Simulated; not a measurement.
# Zn5O6H2, PBEsol: a self-consistent calculation at fixed positions

Program: an electronic-structure code (development build), plane waves with its own PAW datasets. The cell is a slab in vacuum. It was generated, and needn't be a real material.

## Input

Lengths are in Å, energies in eV and positions fractional. Keys for the starting density, mixing and convergence are left out.

```yaml
crystal:
  lattice:
    - [14.890558, 0.0, 0.0]
    - [0.101351, -2.98518, 0.0]
    - [0.0, 0.0, 16.45933341]
  atoms:
    - { symbol: Zn, position: [0.165329, 0.257864, 0.44553473] }
    - { symbol: Zn, position: [0.836388, 0.267437, 0.54899995] }
    - { symbol: O, position: [0.921101, 0.221785, 0.44384895] }
    - { symbol: O, position: [0.085496, 0.233719, 0.54492705] }
    - { symbol: O, position: [0.405403, 0.243617, 0.44351269] }
    - { symbol: O, position: [0.599144, 0.286884, 0.55648731] }
    - { symbol: Zn, position: [0.003711, 0.742125, 0.49846698] }
    - { symbol: O, position: [0.752678, 0.805976, 0.49203067] }
    - { symbol: O, position: [0.250106, 0.79154, 0.49384006] }
    - { symbol: H, position: [0.475702, 0.239024, 0.4469784] }
    - { symbol: H, position: [0.530585, 0.216025, 0.54905887] }
    - { symbol: Zn, position: [0.321683, 0.261732, 0.55333673] }
    - { symbol: Zn, position: [0.67126, 0.27486, 0.44971202] }
kpoints:
  mp_grid: { grid: [2, 6, 1], shift: [0.0, 0.0, 0.0] }
magnetization:
  spin_polarized: false
scf:
  occupations: { method: fermi_dirac }
hamiltonian:
  pseudopotentials: { kind: paw }
  xc: pbesol
basis:
  ecutwfc: 420
efield:
  axis: 3
  dipole_correction: true
```

## Result

- Free energy: -19788.9910 eV per cell, -1522.2301 eV per atom (its zero depends on the PAW datasets)
- Energy extrapolated to zero smearing: -19788.8737 eV per cell
- Valence electrons: 98
- k-points at the start of the run: 8
- Spin: not polarised

Electrons near each atom are the smooth valence density's integral over a sphere (radii in Å: Zn 1.40, O 0.95, H 0.66). The spheres may overlap, only waves up to 11 Å⁻¹ are summed, and the values aren't ionic charges.

| Atom | Electrons |
|---|---|
| Zn 1 | 11.22 |
| Zn 2 | 11.03 |
| O 3 | 5.41 |
| O 4 | 5.48 |
| O 5 | 5.54 |
| O 6 | 5.57 |
| Zn 7 | 11.35 |
| O 8 | 5.55 |
| O 9 | 5.55 |
| H 10 | 0.88 |
| H 11 | 0.85 |
| Zn 12 | 11.06 |
| Zn 13 | 11.26 |

Long-wave Fourier components of the smooth valence density, as its integral over the cell times exp(-iG·r), in electrons:

| h k l | d, Å | Re | Im |
|---|---|---|---|
| 0 0 1 | 16.459 | -92.8 | -1.24 |
| 1 0 0 | 14.882 | 11.9 | -0.60 |
| 1 0 1 | 11.039 | -12.2 | -0.08 |
| 1 0 -1 | 11.039 | -11.4 | 1.05 |
| 0 0 2 | 8.230 | 78.3 | 2.22 |
| 2 0 0 | 7.441 | -12.4 | -1.15 |
| 1 0 2 | 7.202 | 12.2 | 0.75 |
| 1 0 -2 | 7.202 | 11.0 | -1.08 |
| 2 0 1 | 6.780 | 7.44 | 0.99 |
| 2 0 -1 | 6.780 | 15.9 | 1.35 |
| 2 0 2 | 5.519 | -1.83 | -0.97 |
| 2 0 -2 | 5.519 | -17.6 | -1.45 |
| 0 0 3 | 5.486 | -57.8 | -2.77 |
| 1 0 3 | 5.148 | -11.9 | -1.18 |

This state isn't known to be the ground state.
